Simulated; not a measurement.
# WC, a composed functional: a self-consistent calculation at fixed positions

Program: an electronic-structure code (development build), plane waves with its own PAW datasets. The cell matches entry 2102259 of the Crystallography Open Database, at 1.006 times its volume per atom.

## Input

Lengths are in Å, energies in eV and positions fractional. Keys for the starting density, mixing and convergence are left out.

```yaml
crystal:
  lattice:
    - [2.90356646, 0.0, 0.0]
    - [-1.45178323, 2.51456031, 0.0]
    - [0.0, 0.0, 2.83552195]
  atoms:
    - { symbol: W, position: [0.0, 0.0, 0.0] }
    - { symbol: C, position: [0.66667, 0.33333, 0.5] }
kpoints:
  mp_grid: { grid: [7, 7, 6], shift: [0.0, 0.0, 0.5] }
magnetization:
  spin_polarized: false
scf:
  occupations: { method: fermi_dirac }
  lower_state_search: "off"
hamiltonian:
  pseudopotentials: { kind: paw }
  xc: { exchange: { b88: 0.46, pbe: 0.54 }, correlation: pbe }
basis:
  ecutwfc: 420
```

## Result

- Free energy: -10653.4403 eV per cell, -5326.7202 eV per atom (its zero depends on the PAW datasets)
- Energy extrapolated to zero smearing: -10653.4348 eV per cell
- Valence electrons: 18
- k-points at the start of the run: 24
- Spin: not polarised

Electrons near each atom are the smooth valence density's integral over a sphere (radii in Å: W 1.40, C 1.06). The spheres may overlap, only waves up to 11 Å⁻¹ are summed, and the values aren't ionic charges.

| Atom | Electrons |
|---|---|
| W 1 | 13.00 |
| C 2 | 4.10 |

Long-wave Fourier components of the smooth valence density, as its integral over the cell times exp(-iG·r), in electrons:

| h k l | d, Å | Re | Im |
|---|---|---|---|
| 0 0 1 | 2.836 | 4.61 | 0.00 |
| 0 1 0 | 2.515 | 4.85 | -1.62 |
| 1 0 0 | 2.515 | 4.85 | 1.62 |
| 1 -1 0 | 2.515 | 4.85 | -1.62 |
| 0 1 1 | 1.881 | 3.91 | 0.92 |
| 0 1 -1 | 1.881 | 3.91 | 0.92 |
| 1 0 1 | 1.881 | 3.91 | -0.92 |
| 1 0 -1 | 1.881 | 3.91 | -0.92 |
| 1 -1 1 | 1.881 | 3.91 | 0.92 |
| 1 -1 -1 | 1.881 | 3.91 | 0.92 |
| 1 1 0 | 1.452 | 2.05 | 0.00 |
| 1 -2 0 | 1.452 | 2.05 | 0.00 |
| 2 -1 0 | 1.452 | 2.05 | 0.00 |
| 0 0 2 | 1.418 | 1.85 | 0.00 |

This state isn't known to be the ground state.
